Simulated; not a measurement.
# ScInAg2, r2SCAN: a self-consistent calculation at fixed positions

Program: an electronic-structure code (development build), plane waves with its own PAW datasets. The cell is a slab in vacuum. It was generated, and needn't be a real material.

## Input

Lengths are in Å, energies in eV and positions fractional. Keys for the starting density, mixing and convergence are left out.

```yaml
crystal:
  lattice:
    - [4.725467, 0.0, 0.0]
    - [0.132305, -6.825523, 0.0]
    - [0.0, 0.0, 17.17463445]
  atoms:
    - { symbol: Sc, position: [0.284705, 0.746264, 0.50508408] }
    - { symbol: In, position: [0.216279, 0.234863, 0.49541038] }
    - { symbol: Ag, position: [0.739218, 0.484852, 0.49491592] }
    - { symbol: Ag, position: [0.745177, 0.012471, 0.50141321] }
kpoints:
  mp_grid: { grid: [4, 3, 1], shift: [0.0, 0.5, 0.0] }
magnetization:
  spin_polarized: false
scf:
  occupations: { method: cold, width: 0.0262 }
  lower_state_search: "off"
hamiltonian:
  pseudopotentials: { kind: paw }
  xc: r2scan
efield:
  axis: 3
  dipole_correction: true
  amplitude: -0.184
basis:
  ecutwfc: 500
```

## Result

- Free energy: -22957.1219 eV per cell, -5739.2805 eV per atom (its zero depends on the PAW datasets)
- Energy extrapolated to zero smearing: -22957.1221 eV per cell
- Valence electrons: 62
- k-points at the start of the run: 7
- Spin: not polarised

Electrons near each atom are the smooth valence density's integral over a sphere (radii in Å: Sc 1.40, In 1.40, Ag 1.40). The spheres may overlap, only waves up to 11 Å⁻¹ are summed, and the values aren't ionic charges.

| Atom | Electrons |
|---|---|
| Sc 1 | 9.21 |
| In 2 | 11.40 |
| Ag 3 | 18.02 |
| Ag 4 | 18.04 |

Long-wave Fourier components of the smooth valence density, as its integral over the cell times exp(-iG·r), in electrons:

| h k l | d, Å | Re | Im |
|---|---|---|---|
| 0 0 1 | 17.175 | -60.9 | -0.43 |
| 0 0 2 | 8.587 | 57.9 | 0.84 |
| 0 1 0 | 6.825 | 0.90 | -5.06 |
| 0 1 1 | 6.343 | -1.52 | 5.65 |
| 0 1 -1 | 6.343 | -0.26 | 4.27 |
| 0 0 3 | 5.725 | -53.6 | -1.20 |
| 0 1 2 | 5.343 | 2.07 | -5.99 |
| 0 1 -2 | 5.343 | -0.35 | -3.36 |
| 1 0 0 | 4.725 | -1.24 | 14.1 |
| 1 0 1 | 4.555 | 1.54 | -14.1 |
| 1 0 -1 | 4.555 | 0.92 | -13.9 |
| 0 1 3 | 4.386 | -2.52 | 6.09 |
| 0 1 -3 | 4.386 | 0.87 | 2.43 |
| 0 0 4 | 4.294 | 48.5 | 1.47 |

This state isn't known to be the ground state.
